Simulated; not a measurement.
# Bi4O12, revPBE: a self-consistent calculation at fixed positions

Program: an electronic-structure code (development build), plane waves with its own PAW datasets. The cell is a known structure type with other elements put in, at an estimated volume. It was generated, and needn't be a real material.

## Input

Lengths are in Å, energies in eV and positions fractional. Keys for the starting density, mixing and convergence are left out.

```yaml
crystal:
  lattice:
    - [5.633024, 0.0, 0.0]
    - [0.0, 5.633024, 0.0]
    - [0.0, 0.0, 5.633024]
  atoms:
    - { symbol: Bi, position: [0.737, 0.737, 0.737] }
    - { symbol: Bi, position: [0.737, 0.263, 0.263] }
    - { symbol: Bi, position: [0.263, 0.263, 0.737] }
    - { symbol: Bi, position: [0.263, 0.737, 0.263] }
    - { symbol: O, position: [0.25, 0.25, 0.25] }
    - { symbol: O, position: [0.25, 0.75, 0.75] }
    - { symbol: O, position: [0.75, 0.75, 0.25] }
    - { symbol: O, position: [0.75, 0.25, 0.75] }
    - { symbol: O, position: [0.0, 0.0, 0.0] }
    - { symbol: O, position: [0.5, 0.5, 0.5] }
    - { symbol: O, position: [0.0, 0.5, 0.5] }
    - { symbol: O, position: [0.5, 0.0, 0.5] }
    - { symbol: O, position: [0.5, 0.5, 0.0] }
    - { symbol: O, position: [0.5, 0.0, 0.0] }
    - { symbol: O, position: [0.0, 0.5, 0.0] }
    - { symbol: O, position: [0.0, 0.0, 0.5] }
kpoints:
  mp_grid: { grid: [3, 3, 3], shift: [0.0, 0.0, 0.0] }
magnetization:
  spin_polarized: false
scf:
  occupations: { method: fermi_dirac, width: 0.0234 }
  lower_state_search: "off"
hamiltonian:
  pseudopotentials: { kind: paw }
  xc: revpbe
basis:
  ecutwfc: 420
```

## Result

- Free energy: -56421.5971 eV per cell, -3526.3498 eV per atom (its zero depends on the PAW datasets)
- Energy extrapolated to zero smearing: -56421.5742 eV per cell
- Valence electrons: 132
- k-points at the start of the run: 4
- Spin: not polarised

Electrons near each atom are the smooth valence density's integral over a sphere (radii in Å: Bi 1.40, O 0.95). The spheres may overlap, only waves up to 11 Å⁻¹ are summed, and the values aren't ionic charges.

| Atom | Electrons |
|---|---|
| Bi 1 | 12.52 |
| Bi 2 | 12.52 |
| Bi 3 | 12.52 |
| Bi 4 | 12.52 |
| O 5 | 5.32 |
| O 6 | 5.32 |
| O 7 | 5.32 |
| O 8 | 5.32 |
| O 9 | 5.37 |
| O 10 | 5.61 |
| O 11 | 5.51 |
| O 12 | 5.51 |
| O 13 | 5.51 |
| O 14 | 5.43 |
| O 15 | 5.43 |
| O 16 | 5.43 |

Long-wave Fourier components of the smooth valence density, as its integral over the cell times exp(-iG·r), in electrons:

| h k l | d, Å | Re | Im |
|---|---|---|---|
| 0 0 1 | 5.633 | -3.89 | 0.00 |
| 0 1 0 | 5.633 | -3.89 | 0.00 |
| 1 0 0 | 5.633 | -3.89 | 0.00 |
| 0 1 1 | 3.983 | 0.26 | 0.00 |
| 0 1 -1 | 3.983 | 0.26 | 0.00 |
| 1 0 1 | 3.983 | 0.26 | 0.00 |
| 1 0 -1 | 3.983 | 0.26 | 0.00 |
| 1 1 0 | 3.983 | 0.26 | 0.00 |
| 1 -1 0 | 3.983 | 0.26 | 0.00 |
| 1 1 1 | 3.252 | -0.02 | -15.0 |
| 1 1 -1 | 3.252 | -0.02 | 15.0 |
| 1 -1 1 | 3.252 | -0.02 | 15.0 |
| 1 -1 -1 | 3.252 | -0.02 | -15.0 |
| 0 0 2 | 2.817 | -11.7 | 0.00 |

This state isn't known to be the ground state.
